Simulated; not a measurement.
# S4Nb2Sn2, r2SCAN0: a self-consistent calculation at fixed positions

Program: an electronic-structure code (development build), plane waves with its own PAW datasets. The cell is strained, with displaced atoms. It was generated, and needn't be a real material.

## Input

Lengths are in Å, energies in eV and positions fractional. Keys for the starting density, mixing and convergence are left out.

```yaml
crystal:
  lattice:
    - [3.269892, -0.020336, -0.045602]
    - [-1.652557, 2.888165, -0.058265]
    - [-0.238297, -0.489156, 17.921017]
  atoms:
    - { symbol: S, position: [0.025347, 0.991354, 0.159028] }
    - { symbol: S, position: [0.977941, 0.984653, 0.669057] }
    - { symbol: S, position: [0.962369, 0.935087, 0.335806] }
    - { symbol: S, position: [0.018607, 0.984618, 0.848335] }
    - { symbol: Nb, position: [0.313052, 0.683699, 0.238533] }
    - { symbol: Nb, position: [0.59961, 0.309659, 0.752223] }
    - { symbol: Sn, position: [0.006885, 0.997495, 0.991836] }
    - { symbol: Sn, position: [0.053607, 0.945826, 0.499119] }
kpoints:
  mp_grid: { grid: [4, 4, 1], shift: [0, 0, 0] }
magnetization:
  spin_polarized: false
scf:
  occupations: { method: cold, width: 0.019 }
hamiltonian:
  pseudopotentials: { kind: paw }
  xc: r2scan0
basis:
  ecutwfc: 500
```

## Result

The hybrid ran on the mesh above. Its free energy and density were then corrected to a 6×6×1 mesh, by adding the change that an r2SCAN run showed between the two meshes.

- Free energy: -24830.7028 eV per cell, -3103.8379 eV per atom (its zero depends on the PAW datasets)
- Valence electrons: 78
- k-points at the start of the run: 10
- Spin: not polarised

Electrons near each atom are the smooth valence density's integral over a sphere (radii in Å: S 1.32, Nb 1.40, Sn 1.40). The spheres may overlap, only waves up to 11 Å⁻¹ are summed, and the values aren't ionic charges.

| Atom | Electrons |
|---|---|
| S 1 | 5.70 |
| S 2 | 5.62 |
| S 3 | 5.41 |
| S 4 | 5.50 |
| Nb 5 | 11.56 |
| Nb 6 | 11.49 |
| Sn 7 | 12.10 |
| Sn 8 | 12.02 |

Long-wave Fourier components of the smooth valence density, as the integral over the cell of the density times exp(-iG·r), in electrons:

| h k l | d, Å | Re | Im |
|---|---|---|---|
| 0 0 1 | 17.895 | 1.78 | 0.59 |
| 0 0 2 | 8.947 | -7.46 | 0.46 |
| 0 0 3 | 5.965 | -2.62 | 1.57 |
| 0 0 4 | 4.474 | 29.1 | 5.28 |
| 0 0 5 | 3.579 | 0.82 | 2.71 |
| 0 0 6 | 2.982 | 13.3 | -0.77 |
| 0 1 0 | 2.874 | 19.7 | 4.19 |
| 0 1 -1 | 2.863 | -11.7 | -3.23 |
| 1 -1 0 | 2.858 | 17.2 | -8.18 |
| 1 0 0 | 2.825 | 16.6 | -4.78 |
| 1 -1 1 | 2.824 | 11.7 | 7.25 |
| 1 -1 -1 | 2.821 | -8.53 | 1.10 |
| 0 1 1 | 2.814 | 12.7 | -1.75 |
| 1 0 -1 | 2.813 | 9.74 | 3.27 |

This state isn't known to be the ground state.
